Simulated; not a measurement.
# F12As2Mn, PBE: a self-consistent calculation at fixed positions

Program: an electronic-structure code (development build), plane waves with its own PAW datasets. The cell is a slab in vacuum. It was generated, and needn't be a real material.

## Input

Lengths are in Å, energies in eV and positions fractional. Keys for the starting density, mixing and convergence are left out.

```yaml
crystal:
  lattice:
    - [4.99275, 0.0, 0.0]
    - [-0.120447, 8.569632, 0.0]
    - [0.0, 0.0, 20.81022558]
  atoms:
    - { symbol: F, position: [0.992607, 0.592421, 0.416826] }
    - { symbol: F, position: [0.667542, 0.538509, 0.53463674] }
    - { symbol: F, position: [0.996952, 0.863868, 0.42322907] }
    - { symbol: F, position: [0.64982, 0.231353, 0.51683102] }
    - { symbol: As, position: [0.333469, 0.900187, 0.58165532] }
    - { symbol: As, position: [0.801357, 0.413594, 0.59154696] }
    - { symbol: F, position: [0.204694, 0.024265, 0.53291646] }
    - { symbol: F, position: [0.447306, 0.067381, 0.41743078] }
    - { symbol: Mn, position: [0.331101, 0.565277, 0.46603333] }
    - { symbol: F, position: [0.231855, 0.744046, 0.52587276] }
    - { symbol: F, position: [0.42626, 0.383135, 0.40845305] }
    - { symbol: F, position: [0.651946, 0.896917, 0.53176384] }
    - { symbol: F, position: [0.979394, 0.242952, 0.42034657] }
    - { symbol: F, position: [0.533853, 0.700225, 0.41567658] }
    - { symbol: F, position: [0.090756, 0.437889, 0.53006851] }
kpoints:
  mp_grid: { grid: [4, 2, 1], shift: [0.5, 0.5, 0.0] }
magnetization:
  spin_polarized: false
scf:
  occupations: { method: fermi_dirac }
  lower_state_search: "off"
hamiltonian:
  pseudopotentials: { kind: paw }
  xc: pbe
efield:
  axis: 3
  dipole_correction: true
basis:
  ecutwfc: 420
```

## Result

- Free energy: -23291.2843 eV per cell, -1552.7523 eV per atom (its zero depends on the PAW datasets)
- Energy extrapolated to zero smearing: -23290.8593 eV per cell
- Valence electrons: 129
- k-points at the start of the run: 4
- Spin: not polarised

Electrons near each atom are the smooth valence density's integral over a sphere (radii in Å: F 0.96, As 1.40, Mn 1.40). The spheres may overlap, only waves up to 11 Å⁻¹ are summed, and the values aren't ionic charges.

| Atom | Electrons |
|---|---|
| F 1 | 6.47 |
| F 2 | 6.74 |
| F 3 | 6.34 |
| F 4 | 6.46 |
| As 5 | 15.26 |
| As 6 | 14.24 |
| F 7 | 6.79 |
| F 8 | 6.30 |
| Mn 9 | 14.50 |
| F 10 | 6.72 |
| F 11 | 6.44 |
| F 12 | 6.61 |
| F 13 | 6.32 |
| F 14 | 6.52 |
| F 15 | 6.67 |

Long-wave Fourier components of the smooth valence density, as the integral over the cell of the density times exp(-iG·r), in electrons:

| h k l | d, Å | Re | Im |
|---|---|---|---|
| 0 0 1 | 20.810 | -117 | -1.58 |
| 0 0 2 | 10.405 | 85.4 | 2.20 |
| 0 1 0 | 8.570 | -15.3 | 9.76 |
| 0 1 1 | 7.924 | 14.5 | -6.59 |
| 0 1 -1 | 7.924 | 13.4 | -12.4 |
| 0 0 3 | 6.937 | -43.8 | -0.91 |
| 0 1 2 | 6.615 | -11.3 | 3.01 |
| 0 1 -2 | 6.615 | -9.41 | 14.3 |
| 0 1 3 | 5.392 | 7.01 | 0.90 |
| 0 1 -3 | 5.392 | 5.00 | -15.1 |
| 0 0 4 | 5.203 | 4.06 | -2.86 |
| 1 0 0 | 4.992 | -9.93 | -12.1 |
| 1 0 1 | 4.854 | 4.74 | 11.9 |
| 1 0 -1 | 4.854 | 13.9 | 11.7 |

This state isn't known to be the ground state. Spin polarisation was switched off, and a magnetic state may lie much lower.
